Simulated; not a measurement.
# SrSn3, PBE: a self-consistent calculation at fixed positions

Program: an electronic-structure code (development build), plane waves with its own PAW datasets. The cell is a crystal's, with a point defect. It was generated, and needn't be a real material.

## Input

Lengths are in Å, energies in eV and positions fractional. Keys for the starting density, mixing and convergence are left out.

```yaml
crystal:
  lattice:
    - [0.040883, 4.676839, -0.036695]
    - [4.808877, 0.040883, 0.005397]
    - [2.418554, 2.401876, -5.509965]
  atoms:
    - { symbol: Sr, position: [0.98795, 0.996435, 0.97638] }
    - { symbol: Sn, position: [0.759732, 0.253799, 0.496903] }
    - { symbol: Sn, position: [0.225054, 0.703492, 0.524606] }
    - { symbol: Sn, position: [0.387623, 0.431551, 0.174108] }
kpoints:
  mp_grid: { grid: [4, 4, 4], shift: [0.0, 0.5, 0.5] }
magnetization:
  spin_polarized: false
scf:
  occupations: { method: gaussian, width: 0.0211 }
  lower_state_search: "off"
hamiltonian:
  pseudopotentials: { kind: paw }
  xc: pbe
basis:
  ecutwfc: 420
```

## Result

- Free energy: -21618.0046 eV per cell, -5404.5011 eV per atom (its zero depends on the PAW datasets)
- Energy extrapolated to zero smearing: -21618.0042 eV per cell
- Valence electrons: 52
- k-points at the start of the run: 32
- Spin: not polarised

Electrons near each atom are the smooth valence density's integral over a sphere (radii in Å: Sr 1.40, Sn 1.40). The spheres may overlap, only waves up to 11 Å⁻¹ are summed, and the values aren't ionic charges.

| Atom | Electrons |
|---|---|
| Sr 1 | 8.03 |
| Sn 2 | 12.25 |
| Sn 3 | 12.20 |
| Sn 4 | 12.28 |

Long-wave Fourier components of the smooth valence density, as the integral over the cell of the density times exp(-iG·r), in electrons:

| h k l | d, Å | Re | Im |
|---|---|---|---|
| 0 0 1 | 5.494 | -10.3 | -7.59 |
| 0 1 0 | 4.409 | -6.39 | -4.70 |
| 0 1 1 | 4.401 | -0.40 | 7.72 |
| 1 0 1 | 4.327 | -3.89 | 5.38 |
| 1 0 0 | 4.278 | 0.67 | -6.10 |
| 1 1 1 | 3.381 | -3.54 | -0.37 |
| 1 -1 0 | 3.324 | -4.02 | 4.23 |
| 0 1 -1 | 2.917 | 7.77 | -7.69 |
| 0 1 2 | 2.910 | 5.94 | 9.14 |
| 1 0 2 | 2.906 | 2.39 | 9.56 |
| 1 1 2 | 2.892 | 23.6 | -4.40 |
| 1 1 0 | 2.867 | 22.4 | 10.2 |
| 1 0 -1 | 2.862 | 3.09 | -8.23 |
| 1 -1 1 | 2.860 | 24.8 | -7.18 |

This state isn't known to be the ground state.
